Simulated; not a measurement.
# Cu2Cr4S8, revPBE: a self-consistent calculation at fixed positions

Program: an electronic-structure code (development build), plane waves with its own PAW datasets. The cell is a slab in vacuum. It was generated, and needn't be a real material.

## Input

Lengths are in Å, energies in eV and positions fractional. Keys for the starting density, mixing and convergence are left out.

```yaml
crystal:
  lattice:
    - [6.839475, 0.0, 0.0]
    - [-3.274124, -6.211505, 0.0]
    - [0.0, 0.0, 21.53422647]
  atoms:
    - { symbol: Cu, position: [0.908041, 0.097762, 0.43660371], spin: 1.0 }
    - { symbol: Cu, position: [0.574238, 0.428613, 0.50163061], spin: 1.0 }
    - { symbol: Cr, position: [0.071794, 0.938612, 0.60427545], spin: 3.0 }
    - { symbol: Cr, position: [0.564756, 0.929696, 0.60527953], spin: 3.0 }
    - { symbol: Cr, position: [0.245731, 0.756048, 0.47067308], spin: 3.0 }
    - { symbol: Cr, position: [0.061207, 0.426922, 0.6042779], spin: 3.0 }
    - { symbol: S, position: [0.391269, 0.60609, 0.53875875] }
    - { symbol: S, position: [0.556854, 0.912886, 0.40193353] }
    - { symbol: S, position: [0.570903, 0.424699, 0.39472047] }
    - { symbol: S, position: [0.089688, 0.453284, 0.39807475] }
    - { symbol: S, position: [0.923777, 0.609127, 0.53983957] }
    - { symbol: S, position: [0.089514, 0.91232, 0.40155965] }
    - { symbol: S, position: [0.402802, 0.077533, 0.54111222] }
    - { symbol: S, position: [0.900998, 0.103464, 0.54367712] }
kpoints:
  mp_grid: { grid: [3, 3, 1], shift: [0.0, 0.0, 0.0] }
magnetization:
  spin_polarized: true
scf:
  occupations: { method: fermi_dirac, width: 0.0537 }
hamiltonian:
  pseudopotentials: { kind: paw }
  xc: revpbe
efield:
  axis: 3
  dipole_correction: true
  amplitude: -0.031
basis:
  ecutwfc: 420
```

## Result

- Free energy: -34015.6299 eV per cell, -2429.6879 eV per atom (its zero depends on the PAW datasets)
- Energy extrapolated to zero smearing: -34015.5766 eV per cell
- Valence electrons: 142
- k-points at the start of the run: 5
- Spin: collinear
- Total spin moment of the cell: about 12.3 μB

Electrons near each atom are the smooth valence density's integral over a sphere (radii in Å: Cu 1.40, Cr 1.40, S 1.32). The spheres may overlap, only waves up to 11 Å⁻¹ are summed, and the values aren't ionic charges. The spin moments are the program's own, from other spheres that don't overlap.

| Atom | Electrons | Spin moment, μB |
|---|---|---|
| Cu 1 | 18.63 | -0.15 |
| Cu 2 | 18.69 | -0.19 |
| Cr 3 | 13.01 | 3.33 |
| Cr 4 | 13.06 | 3.20 |
| Cr 5 | 13.41 | 2.21 |
| Cr 6 | 13.03 | 3.26 |
| S 7 | 5.44 | -0.15 |
| S 8 | 5.10 | -0.25 |
| S 9 | 4.90 | -0.43 |
| S 10 | 5.04 | -0.24 |
| S 11 | 5.41 | -0.14 |
| S 12 | 5.09 | -0.28 |
| S 13 | 5.41 | -0.14 |
| S 14 | 5.41 | -0.15 |

Long-wave Fourier components of the smooth valence density, as the integral over the cell of the density times exp(-iG·r), in electrons:

| h k l | d, Å | Re | Im |
|---|---|---|---|
| 0 0 1 | 21.534 | -125 | 7.58 |
| 0 0 2 | 10.767 | 80.5 | -10.8 |
| 0 0 3 | 7.178 | -28.8 | 7.56 |
| 0 1 0 | 6.212 | 10.5 | 1.51 |
| 1 0 0 | 6.050 | 10.3 | -2.24 |
| 0 1 1 | 5.968 | -10.8 | 1.35 |
| 0 1 -1 | 5.968 | -3.41 | -3.10 |
| 1 -1 0 | 5.932 | -5.95 | 10.7 |
| 1 0 1 | 5.825 | -3.21 | 2.95 |
| 1 0 -1 | 5.825 | -10.8 | -0.14 |
| 1 -1 1 | 5.719 | 4.18 | -12.5 |
| 1 -1 -1 | 5.719 | 4.30 | -2.71 |
| 0 0 4 | 5.384 | -11.2 | 1.15 |
| 0 1 2 | 5.380 | 3.97 | -2.29 |

This state isn't known to be the ground state.
